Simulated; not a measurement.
# F6FeSn, PBEsol: a self-consistent calculation at fixed positions

Program: an electronic-structure code (development build), plane waves with its own PAW datasets. The cell is strained, with displaced atoms. It was generated, and needn't be a real material.

## Input

Lengths are in Å, energies in eV and positions fractional. Keys for the starting density, mixing and convergence are left out.

```yaml
crystal:
  lattice:
    - [5.270904, -0.048327, 0.012668]
    - [-2.677305, 4.675835, -0.045071]
    - [-2.638135, 1.534933, 4.667194]
  atoms:
    - { symbol: F, position: [0.388576, 0.977292, 0.242345] }
    - { symbol: F, position: [0.008931, 0.169464, 0.245952] }
    - { symbol: F, position: [0.820217, 0.585072, 0.259867] }
    - { symbol: F, position: [0.558126, 0.023357, 0.743133] }
    - { symbol: F, position: [0.976709, 0.819019, 0.736618] }
    - { symbol: F, position: [0.183689, 0.426729, 0.74985] }
    - { symbol: Fe, position: [0.509244, 0.49828, 0.510145] }
    - { symbol: Sn, position: [0.018064, 0.996654, 0.020863] }
kpoints:
  mp_grid: { grid: [4, 4, 4], shift: [0.5, 0.5, 0.5] }
magnetization:
  spin_polarized: false
scf:
  occupations: { method: fermi_dirac, width: 0.0954 }
  lower_state_search: "off"
hamiltonian:
  pseudopotentials: { kind: paw }
  xc: pbesol
total_charge: 1
basis:
  ecutwfc: 420
```

## Result

- Free energy: -15199.2059 eV per cell, -1899.9007 eV per atom (its zero depends on the PAW datasets)
- Energy extrapolated to zero smearing: -15199.0097 eV per cell
- Valence electrons: 71
- k-points at the start of the run: 32
- Spin: not polarised

Electrons near each atom are the smooth valence density's integral over a sphere (radii in Å: F 0.96, Fe 1.40, Sn 1.40). The spheres may overlap, only waves up to 11 Å⁻¹ are summed, and the values aren't ionic charges.

| Atom | Electrons |
|---|---|
| F 1 | 6.74 |
| F 2 | 6.64 |
| F 3 | 6.60 |
| F 4 | 6.51 |
| F 5 | 6.56 |
| F 6 | 6.56 |
| Fe 7 | 14.30 |
| Sn 8 | 12.96 |

Long-wave Fourier components of the smooth valence density, as its integral over the cell times exp(-iG·r), in electrons:

| h k l | d, Å | Re | Im |
|---|---|---|---|
| 0 0 1 | 4.686 | -3.57 | -0.56 |
| 0 1 0 | 4.438 | 4.28 | 0.62 |
| 1 -1 -1 | 4.374 | 3.58 | 1.79 |
| 1 0 0 | 4.324 | 4.13 | -1.67 |
| 1 -1 0 | 3.884 | 18.1 | -3.97 |
| 0 1 1 | 3.849 | 18.7 | -3.08 |
| 1 0 -1 | 3.827 | 17.5 | 0.76 |
| 0 1 -1 | 2.827 | 21.3 | 1.97 |
| 1 -1 -2 | 2.781 | 21.3 | 2.76 |
| 1 0 1 | 2.776 | 20.6 | -4.80 |
| 1 -2 -1 | 2.694 | 3.33 | -0.17 |
| 1 1 0 | 2.651 | 5.50 | -1.81 |
| 2 -1 -1 | 2.635 | 5.09 | -3.63 |
| 1 -1 1 | 2.415 | -8.54 | -0.61 |

This state isn't known to be the ground state.
